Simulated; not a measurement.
# Hg2Ru4, a composed functional: a self-consistent calculation at fixed positions

Program: an electronic-structure code (development build), plane waves with its own PAW datasets. The cell is a known structure type with other elements put in, then strained and with its atoms displaced. It was generated, and needn't be a real material.

## Input

Lengths are in Å, energies in eV and positions fractional. Keys for the starting density, mixing and convergence are left out.

```yaml
crystal:
  lattice:
    - [0.017648, 3.789416, 3.820361]
    - [3.807861, -0.025443, 3.863451]
    - [3.771426, 3.796072, 0.010992]
  atoms:
    - { symbol: Hg, position: [0.973317, 0.00745, 0.039303] }
    - { symbol: Hg, position: [0.249128, 0.242837, 0.206722] }
    - { symbol: Ru, position: [0.596168, 0.611009, 0.679118] }
    - { symbol: Ru, position: [0.0778, 0.661794, 0.59739] }
    - { symbol: Ru, position: [0.578213, 0.683622, 0.062015] }
    - { symbol: Ru, position: [0.617928, 0.156455, 0.609152] }
kpoints:
  mp_grid: { grid: [4, 4, 4], shift: [0.5, 0.0, 0.0] }
magnetization:
  spin_polarized: false
scf:
  occupations: { method: fermi_dirac }
  lower_state_search: "off"
hamiltonian:
  pseudopotentials: { kind: paw }
  xc: { exchange: rpbe, correlation: pbe }
basis:
  ecutwfc: 420
```

## Result

- Free energy: -51195.0064 eV per cell, -8532.5011 eV per atom (its zero depends on the PAW datasets)
- Energy extrapolated to zero smearing: -51194.8571 eV per cell
- Valence electrons: 104
- k-points at the start of the run: 32
- Spin: not polarised

Electrons near each atom are the smooth valence density's integral over a sphere (radii in Å: Hg 1.40, Ru 1.40). The spheres may overlap, only waves up to 11 Å⁻¹ are summed, and the values aren't ionic charges.

| Atom | Electrons |
|---|---|
| Hg 1 | 18.55 |
| Hg 2 | 18.53 |
| Ru 3 | 15.27 |
| Ru 4 | 15.08 |
| Ru 5 | 15.32 |
| Ru 6 | 15.06 |

Long-wave Fourier components of the smooth valence density, as its integral over the cell times exp(-iG·r), in electrons:

| h k l | d, Å | Re | Im |
|---|---|---|---|
| 0 1 0 | 4.437 | 2.30 | 3.07 |
| 1 1 1 | 4.397 | -1.20 | -8.94 |
| 0 0 1 | 4.380 | 5.89 | 2.49 |
| 1 0 0 | 4.370 | -3.67 | 2.31 |
| 1 1 0 | 3.836 | 3.13 | 1.38 |
| 1 0 1 | 3.805 | -12.3 | -8.83 |
| 0 1 1 | 3.780 | -2.65 | -8.47 |
| 0 1 -1 | 2.713 | 23.6 | 8.51 |
| 1 2 1 | 2.712 | 22.1 | 3.88 |
| 2 1 1 | 2.690 | 21.7 | 3.68 |
| 1 -1 0 | 2.688 | 21.8 | 1.57 |
| 1 1 2 | 2.675 | 21.8 | 3.77 |
| 1 0 -1 | 2.674 | 20.1 | 5.25 |
| 1 2 0 | 2.324 | 19.1 | 18.1 |

This state isn't known to be the ground state.
